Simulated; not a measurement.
# Rb2KF6V, PBE: a self-consistent calculation at fixed positions

Program: an electronic-structure code (development build), plane waves with its own PAW datasets. The cell is a slab in vacuum. It was generated, and needn't be a real material.

## Input

Lengths are in Å, energies in eV and positions fractional. Keys for the starting density, mixing and convergence are left out.

```yaml
crystal:
  lattice:
    - [6.25903, 0.0, 0.0]
    - [3.167301, -5.62247, 0.0]
    - [0.0, 0.0, 14.580728]
  atoms:
    - { symbol: Rb, position: [0.451643, 0.486137, 0.225785] }
    - { symbol: Rb, position: [0.781942, 0.799717, 0.045665] }
    - { symbol: K, position: [0.788534, 0.830211, 0.315505] }
    - { symbol: F, position: [0.976445, 0.443303, 0.213757] }
    - { symbol: F, position: [0.270317, 0.278225, 0.058979] }
    - { symbol: F, position: [0.282696, 0.838381, 0.055463] }
    - { symbol: F, position: [0.980975, 0.001987, 0.214399] }
    - { symbol: F, position: [0.421677, 0.994129, 0.214185] }
    - { symbol: F, position: [0.838106, 0.272374, 0.057226] }
    - { symbol: V, position: [0.125197, 0.139366, 0.132423] }
kpoints:
  mp_grid: { grid: [4, 3, 1], shift: [0.0, 0.5, 0.0] }
magnetization:
  spin_polarized: false
scf:
  occupations: { method: fermi_dirac }
  lower_state_search: "off"
hamiltonian:
  pseudopotentials: { kind: paw }
  xc: pbe
basis:
  ecutwfc: 420
```

## Result

- Free energy: -15844.6824 eV per cell, -1584.4682 eV per atom (its zero depends on the PAW datasets)
- Energy extrapolated to zero smearing: -15844.4840 eV per cell
- Valence electrons: 82
- k-points at the start of the run: 7
- Spin: not polarised

Electrons near each atom are the smooth valence density's integral over a sphere (radii in Å: Rb 1.40, K 1.40, F 0.96, V 1.40). The spheres may overlap, only waves up to 11 Å⁻¹ are summed, and the values aren't ionic charges.

| Atom | Electrons |
|---|---|
| Rb 1 | 7.43 |
| Rb 2 | 7.43 |
| K 3 | 7.85 |
| F 4 | 6.68 |
| F 5 | 6.68 |
| F 6 | 6.65 |
| F 7 | 6.71 |
| F 8 | 6.70 |
| F 9 | 6.68 |
| V 10 | 12.70 |

Long-wave Fourier components of the smooth valence density, as its integral over the cell times exp(-iG·r), in electrons:

| h k l | d, Å | Re | Im |
|---|---|---|---|
| 0 0 1 | 14.581 | 39.0 | -55.9 |
| 0 0 2 | 7.290 | -10.3 | -34.8 |
| 0 1 0 | 5.622 | 14.3 | -5.88 |
| 1 1 0 | 5.484 | -7.22 | -12.8 |
| 1 0 0 | 5.453 | 12.9 | -5.04 |
| 0 1 1 | 5.246 | 3.03 | -19.0 |
| 0 1 -1 | 5.246 | 11.0 | 0.14 |
| 1 1 1 | 5.133 | -8.89 | -8.42 |
| 1 1 -1 | 5.133 | 7.25 | -18.0 |
| 1 0 1 | 5.108 | 4.09 | -18.0 |
| 1 0 -1 | 5.108 | 10.8 | -0.31 |
| 0 0 3 | 4.860 | -3.42 | -4.94 |
| 0 1 2 | 4.452 | -15.3 | -8.26 |
| 0 1 -2 | 4.452 | 14.1 | 5.70 |

This state isn't known to be the ground state.
